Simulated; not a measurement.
# Sn4Cu4Gd3, r2SCAN: a self-consistent calculation at fixed positions

Program: an electronic-structure code (development build), plane waves with its own PAW datasets. The cell is a slab in vacuum. It was generated, and needn't be a real material.

## Input

Lengths are in Å, energies in eV and positions fractional. Keys for the starting density, mixing and convergence are left out.

```yaml
crystal:
  lattice:
    - [8.776624, 0.0, 0.0]
    - [-3.093075, -6.520158, 0.0]
    - [0.0, 0.0, 20.65180559]
  atoms:
    - { symbol: Sn, position: [0.998971, 0.784171, 0.41158629] }
    - { symbol: Sn, position: [0.962491, 0.20661, 0.41602229] }
    - { symbol: Cu, position: [0.484354, 0.044276, 0.58344007] }
    - { symbol: Cu, position: [0.305683, 0.848163, 0.43977837] }
    - { symbol: Cu, position: [0.504071, 0.430839, 0.58841371] }
    - { symbol: Cu, position: [0.284166, 0.459928, 0.44762192] }
    - { symbol: Gd, position: [0.895069, 0.468767, 0.52680989] }
    - { symbol: Gd, position: [0.133515, 0.054653, 0.54632354] }
    - { symbol: Gd, position: [0.649901, 0.812711, 0.4993765] }
    - { symbol: Sn, position: [0.303122, 0.631271, 0.55945732] }
    - { symbol: Sn, position: [0.491646, 0.228927, 0.46704378] }
kpoints:
  mp_grid: { grid: [3, 3, 1], shift: [0.0, 0.0, 0.0] }
magnetization:
  spin_polarized: false
scf:
  occupations: { method: fermi_dirac, width: 0.0839 }
hamiltonian:
  pseudopotentials: { kind: paw }
  xc: r2scan
efield:
  axis: 3
  dipole_correction: true
  amplitude: 0.286
basis:
  ecutwfc: 500
```

## Result

- Free energy: -78689.9682 eV per cell, -7153.6335 eV per atom (its zero depends on the PAW datasets)
- Energy extrapolated to zero smearing: -78689.7972 eV per cell
- Valence electrons: 186
- k-points at the start of the run: 5
- Spin: not polarised

Electrons near each atom are the smooth valence density's integral over a sphere (radii in Å: Sn 1.40, Cu 1.40, Gd 1.40). The spheres may overlap, only waves up to 11 Å⁻¹ are summed, and the values aren't ionic charges.

| Atom | Electrons |
|---|---|
| Sn 1 | 12.18 |
| Sn 2 | 12.16 |
| Cu 3 | 18.26 |
| Cu 4 | 18.36 |
| Cu 5 | 18.22 |
| Cu 6 | 18.32 |
| Gd 7 | 15.78 |
| Gd 8 | 15.77 |
| Gd 9 | 15.77 |
| Sn 10 | 12.29 |
| Sn 11 | 12.19 |

Long-wave Fourier components of the smooth valence density, as the integral over the cell of the density times exp(-iG·r), in electrons:

| h k l | d, Å | Re | Im |
|---|---|---|---|
| 0 0 1 | 20.652 | -170 | 2.07 |
| 0 0 2 | 10.326 | 127 | -3.40 |
| 1 0 0 | 7.930 | -24.1 | -34.9 |
| 1 0 1 | 7.403 | 18.2 | 9.88 |
| 1 0 -1 | 7.403 | 25.7 | 53.3 |
| 0 0 3 | 6.884 | -69.8 | 3.23 |
| 1 -1 0 | 6.616 | -5.65 | -5.40 |
| 0 1 0 | 6.520 | -1.58 | 0.87 |
| 1 -1 1 | 6.301 | 12.9 | 5.60 |
| 1 -1 -1 | 6.301 | -2.06 | 1.95 |
| 1 0 2 | 6.289 | -8.31 | 11.9 |
| 1 0 -2 | 6.289 | -23.4 | -56.6 |
| 0 1 1 | 6.218 | 8.80 | -4.55 |
| 0 1 -1 | 6.218 | -4.94 | 1.50 |

This state isn't known to be the ground state. Spin polarisation was switched off, and a magnetic state may lie much lower.
